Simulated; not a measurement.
# Ni3ErB2, PBEsol: a self-consistent calculation at fixed positions

Program: an electronic-structure code (development build), plane waves with its own PAW datasets. The cell is a known structure type with other elements put in, then strained and with its atoms displaced. It was generated, and needn't be a real material.

## Input

Lengths are in Å, energies in eV and positions fractional. Keys for the starting density, mixing and convergence are left out.

```yaml
crystal:
  lattice:
    - [2.468699, 4.314712, -0.066724]
    - [-2.593068, 4.386516, -0.032385]
    - [-0.020492, -0.034147, 2.999277]
  atoms:
    - { symbol: Ni, position: [0.471771, 0.491791, 0.380451] }
    - { symbol: Ni, position: [0.530297, 0.969342, 0.606663] }
    - { symbol: Ni, position: [0.003587, 0.536275, 0.527359] }
    - { symbol: Er, position: [0.947615, 0.031533, 0.082985] }
    - { symbol: B, position: [0.352083, 0.366221, 0.969288] }
    - { symbol: B, position: [0.637673, 0.628415, 0.887284] }
kpoints:
  mp_grid: { grid: [4, 4, 6], shift: [0.0, 0.5, 0.0] }
magnetization:
  spin_polarized: false
scf:
  occupations: { method: fermi_dirac, width: 0.1161 }
  lower_state_search: "off"
hamiltonian:
  pseudopotentials: { kind: paw }
  xc: pbesol
basis:
  ecutwfc: 420
```

## Result

- Free energy: -29692.7507 eV per cell, -4948.7918 eV per atom (its zero depends on the PAW datasets)
- Energy extrapolated to zero smearing: -29692.3942 eV per cell
- Valence electrons: 82
- k-points at the start of the run: 48
- Spin: not polarised

Electrons near each atom are the smooth valence density's integral over a sphere (radii in Å: Ni 1.38, Er 1.40, B 1.15). The spheres may overlap, only waves up to 11 Å⁻¹ are summed, and the values aren't ionic charges.

| Atom | Electrons |
|---|---|
| Ni 1 | 18.95 |
| Ni 2 | 18.27 |
| Ni 3 | 18.22 |
| Er 4 | 20.32 |
| B 5 | 3.63 |
| B 6 | 3.26 |

Long-wave Fourier components of the smooth valence density, as its integral over the cell times exp(-iG·r), in electrons:

| h k l | d, Å | Re | Im |
|---|---|---|---|
| 0 1 0 | 4.429 | -0.99 | 2.21 |
| 1 1 0 | 4.348 | 1.33 | 9.70 |
| 1 0 0 | 4.320 | -1.00 | 5.48 |
| 0 0 1 | 2.998 | -18.9 | -4.54 |
| 1 2 0 | 2.547 | 1.36 | -12.4 |
| 1 -1 0 | 2.530 | 1.65 | 10.2 |
| 1 1 -1 | 2.495 | 20.6 | 21.0 |
| 1 0 -1 | 2.491 | 16.7 | 6.97 |
| 2 1 0 | 2.485 | 1.90 | 1.89 |
| 0 1 1 | 2.484 | 16.9 | 0.62 |
| 0 1 -1 | 2.482 | 24.9 | -13.6 |
| 1 1 1 | 2.442 | 25.6 | -27.3 |
| 1 0 1 | 2.437 | 14.1 | -0.19 |
| 0 2 0 | 2.215 | 42.2 | -3.83 |

This state isn't known to be the ground state.
